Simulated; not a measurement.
# Se4Mo2, a composed functional: a self-consistent calculation at fixed positions

Program: an electronic-structure code (development build), plane waves with its own PAW datasets. The cell is strained, with displaced atoms. It was generated, and needn't be a real material.

## Input

Lengths are in Å, energies in eV and positions fractional. Keys for the starting density, mixing and convergence are left out.

```yaml
crystal:
  lattice:
    - [1.615478, 2.797999, -0.000769]
    - [-1.613685, 2.796964, -0.002822]
    - [0.008055, -0.008136, 12.681104]
  atoms:
    - { symbol: Se, position: [0.309567, 0.369429, 0.617055] }
    - { symbol: Se, position: [0.661656, 0.684266, 0.117309] }
    - { symbol: Se, position: [0.411392, 0.273066, 0.871667] }
    - { symbol: Se, position: [0.688449, 0.631749, 0.372503] }
    - { symbol: Mo, position: [0.290804, 0.346718, 0.244496] }
    - { symbol: Mo, position: [0.64075, 0.705772, 0.746013] }
kpoints:
  mp_grid: { grid: [6, 6, 2], shift: [0.0, 0.5, 0.0] }
magnetization:
  spin_polarized: false
scf:
  occupations: { method: fermi_dirac }
  lower_state_search: "off"
hamiltonian:
  pseudopotentials: { kind: paw }
  xc:
    exchange: { pbe: { weight: 1.0, kappa: 0.594, mu: 0.1907 } }
    correlation: pbesol
basis:
  ecutwfc: 420
```

## Result

- Free energy: -31714.4480 eV per cell, -5285.7413 eV per atom (its zero depends on the PAW datasets)
- Energy extrapolated to zero smearing: -31714.4474 eV per cell
- Valence electrons: 92
- k-points at the start of the run: 36
- Spin: not polarised

Electrons near each atom are the smooth valence density's integral over a sphere (radii in Å: Se 1.40, Mo 1.40). The spheres may overlap, only waves up to 11 Å⁻¹ are summed, and the values aren't ionic charges.

| Atom | Electrons |
|---|---|
| Se 1 | 15.27 |
| Se 2 | 15.30 |
| Se 3 | 15.39 |
| Se 4 | 15.30 |
| Mo 5 | 13.03 |
| Mo 6 | 13.06 |

Long-wave Fourier components of the smooth valence density, as its integral over the cell times exp(-iG·r), in electrons:

| h k l | d, Å | Re | Im |
|---|---|---|---|
| 0 0 1 | 12.681 | 0.05 | 0.04 |
| 0 0 2 | 6.340 | -22.2 | -1.32 |
| 0 0 3 | 4.227 | -0.47 | -0.14 |
| 0 0 4 | 3.170 | -28.3 | -4.09 |
| 1 0 0 | 2.797 | -28.4 | 1.90 |
| 1 1 0 | 2.797 | -27.8 | 0.50 |
| 0 1 0 | 2.796 | -25.9 | 0.30 |
| 1 1 -1 | 2.732 | 13.4 | -1.49 |
| 1 0 1 | 2.732 | 6.31 | -2.27 |
| 1 0 -1 | 2.732 | -15.3 | 7.83 |
| 0 1 -1 | 2.731 | -5.79 | -4.20 |
| 1 1 1 | 2.731 | -15.1 | 1.83 |
| 0 1 1 | 2.729 | 17.4 | 3.92 |
| 1 1 -2 | 2.561 | 6.41 | -1.69 |

This state isn't known to be the ground state.
